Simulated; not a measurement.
# PdHf2, a composed functional +U: a self-consistent calculation at fixed positions

Program: an electronic-structure code (development build), plane waves with its own PAW datasets. The cell matches entry 1522586 of the Crystallography Open Database, at 0.989 times its volume per atom.

## Input

Lengths are in Å, energies in eV and positions fractional. Keys for the starting density, mixing and convergence are left out.

```yaml
crystal:
  lattice:
    - [0.0, 3.239457, 0.0]
    - [3.239457, 0.0, 0.0]
    - [1.619729, 1.619729, -5.510864]
  atoms:
    - { symbol: Pd, position: [0.0, 0.0, 0.0] }
    - { symbol: Hf, position: [0.33, 0.33, 0.34] }
    - { symbol: Hf, position: [0.67, 0.67, 0.66] }
kpoints:
  mp_grid: { grid: [6, 6, 3], shift: [0.5, 0.5, 0.5] }
magnetization:
  spin_polarized: false
scf:
  occupations: { method: fermi_dirac, width: 0.0391 }
  lower_state_search: "off"
hamiltonian:
  pseudopotentials: { kind: paw }
  xc: { exchange: r2scan, correlation: pbe }
  hubbard:
    projectors: all-electron-ortho-atomic
    sites: [{ species: Hf, l: d, u_eff: 5.41 }]
basis:
  ecutwfc: 500
```

## Result

- Free energy: -38436.5513 eV per cell, -12812.1838 eV per atom (its zero depends on the PAW datasets)
- Energy extrapolated to zero smearing: -38436.5460 eV per cell
- Valence electrons: 70
- k-points at the start of the run: 33
- Spin: not polarised

Electrons near each atom are the smooth valence density's integral over a sphere (radii in Å: Pd 1.40, Hf 1.40). The spheres may overlap, only waves up to 11 Å⁻¹ are summed, and the values aren't ionic charges.

| Atom | Electrons |
|---|---|
| Pd 1 | 17.39 |
| Hf 2 | 24.02 |
| Hf 3 | 24.02 |

Eigenvalues of the Hubbard occupation matrices (for one spin):

- Hf 2 5d: 0.23 0.28 0.33 0.35 0.35
- Hf 3 5d: 0.23 0.28 0.33 0.35 0.35

Long-wave Fourier components of the smooth valence density, as its integral over the cell times exp(-iG·r), in electrons:

| h k l | d, Å | Re | Im |
|---|---|---|---|
| 0 0 1 | 5.511 | -8.65 | 0.00 |
| 0 1 0 | 3.108 | -5.01 | 0.00 |
| 0 1 1 | 3.108 | -5.01 | 0.00 |
| 1 0 0 | 3.108 | -5.01 | 0.00 |
| 1 0 1 | 3.108 | -5.01 | 0.00 |
| 0 0 2 | 2.755 | -2.91 | 0.00 |
| 0 1 2 | 2.430 | 39.0 | 0.00 |
| 0 1 -1 | 2.430 | 39.0 | 0.00 |
| 1 0 2 | 2.430 | 39.0 | 0.00 |
| 1 0 -1 | 2.430 | 39.0 | 0.00 |
| 1 1 1 | 2.291 | 36.8 | 0.00 |
| 1 -1 0 | 2.291 | 36.8 | 0.00 |
| 1 1 0 | 2.115 | -5.74 | 0.00 |
| 1 1 2 | 2.115 | -5.73 | 0.00 |

This state isn't known to be the ground state.
